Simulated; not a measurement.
# Pd4As4S4, PBEsol: a self-consistent calculation at fixed positions

Program: an electronic-structure code (development build), plane waves with its own PAW datasets. The cell is a slab in vacuum. It was generated, and needn't be a real material.

## Input

Lengths are in Å, energies in eV and positions fractional. Keys for the starting density, mixing and convergence are left out.

```yaml
crystal:
  lattice:
    - [5.951179, 0.0, 0.0]
    - [0.0228, -5.921431, 0.0]
    - [0.0, 0.0, 22.93771754]
  atoms:
    - { symbol: Pd, position: [0.9942, 0.99722, 0.56295168] }
    - { symbol: Pd, position: [0.492487, 0.997111, 0.43383986] }
    - { symbol: Pd, position: [0.001254, 0.505872, 0.43676328] }
    - { symbol: Pd, position: [0.484974, 0.493056, 0.56355171] }
    - { symbol: As, position: [0.613465, 0.614534, 0.46340085] }
    - { symbol: As, position: [0.101044, 0.384365, 0.53428761] }
    - { symbol: As, position: [0.385201, 0.884169, 0.59461339] }
    - { symbol: As, position: [0.879723, 0.116013, 0.40538661] }
    - { symbol: S, position: [0.393388, 0.386708, 0.40962485] }
    - { symbol: S, position: [0.8783, 0.608942, 0.59363725] }
    - { symbol: S, position: [0.61001, 0.103844, 0.53809859] }
    - { symbol: S, position: [0.106432, 0.885294, 0.46201493] }
kpoints:
  mp_grid: { grid: [3, 3, 1], shift: [0.0, 0.0, 0.0] }
magnetization:
  spin_polarized: false
scf:
  occupations: { method: fermi_dirac }
hamiltonian:
  pseudopotentials: { kind: paw }
  xc: pbesol
basis:
  ecutwfc: 420
```

## Result

- Free energy: -50420.1575 eV per cell, -4201.6798 eV per atom (its zero depends on the PAW datasets)
- Energy extrapolated to zero smearing: -50420.0538 eV per cell
- Valence electrons: 156
- k-points at the start of the run: 5
- Spin: not polarised

Electrons near each atom are the smooth valence density's integral over a sphere (radii in Å: Pd 1.40, As 1.40, S 1.32). The spheres may overlap, only waves up to 11 Å⁻¹ are summed, and the values aren't ionic charges.

| Atom | Electrons |
|---|---|
| Pd 1 | 17.36 |
| Pd 2 | 17.35 |
| Pd 3 | 17.44 |
| Pd 4 | 17.36 |
| As 5 | 14.15 |
| As 6 | 14.15 |
| As 7 | 13.99 |
| As 8 | 13.96 |
| S 9 | 5.31 |
| S 10 | 5.24 |
| S 11 | 5.35 |
| S 12 | 5.36 |

Long-wave Fourier components of the smooth valence density, as the integral over the cell of the density times exp(-iG·r), in electrons:

| h k l | d, Å | Re | Im |
|---|---|---|---|
| 0 0 1 | 22.938 | -141 | -0.40 |
| 0 0 2 | 11.469 | 99.8 | 0.71 |
| 0 0 3 | 7.646 | -45.9 | -0.82 |
| 1 0 0 | 5.951 | 0.17 | -0.22 |
| 0 1 0 | 5.921 | -0.02 | 0.53 |
| 1 0 1 | 5.760 | 8.31 | -3.61 |
| 1 0 -1 | 5.760 | -9.07 | 4.16 |
| 0 0 4 | 5.734 | -5.68 | 0.66 |
| 0 1 1 | 5.734 | -5.38 | -0.67 |
| 0 1 -1 | 5.734 | 9.39 | -0.21 |
| 1 0 2 | 5.282 | -13.9 | 5.15 |
| 1 0 -2 | 5.282 | 15.8 | -5.92 |
| 0 1 2 | 5.261 | 3.28 | 0.44 |
| 0 1 -2 | 5.261 | -17.5 | -0.03 |

This state isn't known to be the ground state.
